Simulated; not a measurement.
# Ga4O6, PBE: a self-consistent calculation at fixed positions

Program: an electronic-structure code (development build), plane waves with its own PAW datasets. The cell is strained, with displaced atoms. It was generated, and needn't be a real material.

## Input

Lengths are in Å, energies in eV and positions fractional. Keys for the starting density, mixing and convergence are left out.

```yaml
crystal:
  lattice:
    - [0.031993, 3.056472, 0.030855]
    - [6.097071, -1.463904, -0.039058]
    - [1.409151, -0.042598, -5.663513]
  atoms:
    - { symbol: Ga, position: [0.061771, 0.17514, 0.218955] }
    - { symbol: Ga, position: [0.91081, 0.812951, 0.79475] }
    - { symbol: Ga, position: [0.648539, 0.3157, 0.692835] }
    - { symbol: Ga, position: [0.335469, 0.667392, 0.314128] }
    - { symbol: O, position: [0.169204, 0.325869, 0.878525] }
    - { symbol: O, position: [0.832199, 0.678551, 0.108797] }
    - { symbol: O, position: [0.182764, 0.354487, 0.446985] }
    - { symbol: O, position: [0.805952, 0.656599, 0.559563] }
    - { symbol: O, position: [0.503905, 0.991937, 0.749449] }
    - { symbol: O, position: [0.501701, 0.009743, 0.257561] }
kpoints:
  mp_grid: { grid: [6, 3, 3], shift: [0.5, 0.5, 0.0] }
magnetization:
  spin_polarized: false
scf:
  occupations: { method: fermi_dirac }
  lower_state_search: "off"
hamiltonian:
  pseudopotentials: { kind: paw }
  xc: pbe
basis:
  ecutwfc: 420
```

## Result

- Free energy: -18539.5725 eV per cell, -1853.9573 eV per atom (its zero depends on the PAW datasets)
- Energy extrapolated to zero smearing: -18539.5725 eV per cell
- Valence electrons: 88
- k-points at the start of the run: 27
- Spin: not polarised

Electrons near each atom are the smooth valence density's integral over a sphere (radii in Å: Ga 1.40, O 0.95). The spheres may overlap, only waves up to 11 Å⁻¹ are summed, and the values aren't ionic charges.

| Atom | Electrons |
|---|---|
| Ga 1 | 13.11 |
| Ga 2 | 13.33 |
| Ga 3 | 13.09 |
| Ga 4 | 12.98 |
| O 5 | 5.77 |
| O 6 | 5.79 |
| O 7 | 5.79 |
| O 8 | 5.78 |
| O 9 | 5.80 |
| O 10 | 5.80 |

Long-wave Fourier components of the smooth valence density, as its integral over the cell times exp(-iG·r), in electrons:

| h k l | d, Å | Re | Im |
|---|---|---|---|
| 0 1 0 | 5.925 | -0.98 | 0.06 |
| 0 0 1 | 5.657 | -5.44 | 0.55 |
| 0 1 1 | 4.710 | 9.40 | 0.68 |
| 0 1 -1 | 3.667 | 5.50 | 0.93 |
| 1 0 0 | 2.977 | 4.67 | 1.14 |
| 0 2 0 | 2.962 | -21.3 | -1.74 |
| 1 -1 0 | 2.941 | 5.96 | 1.19 |
| 0 2 1 | 2.938 | -29.5 | -1.85 |
| 0 1 2 | 2.838 | -19.4 | 1.49 |
| 0 0 2 | 2.829 | -28.9 | 2.07 |
| 1 -1 -1 | 2.700 | -15.3 | -1.69 |
| 1 0 1 | 2.681 | -11.1 | -0.26 |
| 1 0 -1 | 2.590 | 25.3 | 2.63 |
| 1 -1 1 | 2.527 | 26.1 | -0.45 |

This state isn't known to be the ground state.
